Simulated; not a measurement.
# GeAg2S4Ba, a composed functional: a self-consistent calculation at fixed positions

Program: an electronic-structure code (development build), plane waves with its own PAW datasets. The cell is a slab in vacuum. It was generated, and needn't be a real material.

## Input

Lengths are in Å, energies in eV and positions fractional. Keys for the starting density, mixing and convergence are left out.

```yaml
crystal:
  lattice:
    - [6.137833, 0.0, 0.0]
    - [-2.530882, 5.791487, 0.0]
    - [0.0, 0.0, 21.19157066]
  atoms:
    - { symbol: Ge, position: [0.438767, 0.562988, 0.41923152] }
    - { symbol: Ag, position: [0.081685, 0.919099, 0.47533094] }
    - { symbol: Ag, position: [0.384589, 0.627862, 0.59889712] }
    - { symbol: S, position: [0.498018, 0.933121, 0.43179252] }
    - { symbol: S, position: [0.790748, 0.556376, 0.40110288] }
    - { symbol: S, position: [0.833364, 0.793379, 0.57219821] }
    - { symbol: S, position: [0.308839, 0.38368, 0.4936763] }
    - { symbol: Ba, position: [0.734906, 0.251405, 0.53445181] }
kpoints:
  mp_grid: { grid: [3, 3, 1], shift: [0.5, 0.5, 0.0] }
magnetization:
  spin_polarized: false
scf:
  occupations: { method: fermi_dirac }
  lower_state_search: "off"
hamiltonian:
  pseudopotentials: { kind: paw }
  xc: { exchange: r2scan, correlation: pbe }
efield:
  axis: 3
  dipole_correction: true
  amplitude: 0.146
basis:
  ecutwfc: 500
```

## Result

- Free energy: -29098.7582 eV per cell, -3637.3448 eV per atom (its zero depends on the PAW datasets)
- Energy extrapolated to zero smearing: -29098.7406 eV per cell
- Valence electrons: 86
- k-points at the start of the run: 5
- Spin: not polarised

Electrons near each atom are the smooth valence density's integral over a sphere (radii in Å: Ge 1.40, Ag 1.40, S 1.32, Ba 1.40). The spheres may overlap, only waves up to 11 Å⁻¹ are summed, and the values aren't ionic charges.

| Atom | Electrons |
|---|---|
| Ge 1 | 13.51 |
| Ag 2 | 17.93 |
| Ag 3 | 17.86 |
| S 4 | 5.32 |
| S 5 | 5.27 |
| S 6 | 5.26 |
| S 7 | 5.72 |
| Ba 8 | 7.32 |

Long-wave Fourier components of the smooth valence density, as its integral over the cell times exp(-iG·r), in electrons:

| h k l | d, Å | Re | Im |
|---|---|---|---|
| 0 0 1 | 21.192 | -76.9 | -0.28 |
| 0 0 2 | 10.596 | 53.2 | 1.65 |
| 0 0 3 | 7.064 | -23.8 | -4.61 |
| 0 1 0 | 5.792 | -10.6 | 23.4 |
| 1 0 0 | 5.624 | -12.7 | -12.2 |
| 0 1 1 | 5.587 | 4.33 | -21.5 |
| 0 1 -1 | 5.587 | 9.32 | -17.5 |
| 1 0 1 | 5.436 | 11.2 | 9.45 |
| 1 0 -1 | 5.436 | 6.93 | 12.7 |
| 0 0 4 | 5.298 | -1.40 | 8.73 |
| 1 -1 0 | 5.210 | 16.3 | 8.05 |
| 0 1 2 | 5.082 | 5.84 | 13.0 |
| 0 1 -2 | 5.082 | -0.36 | 5.81 |
| 1 -1 1 | 5.059 | -23.5 | -7.86 |

This state isn't known to be the ground state.
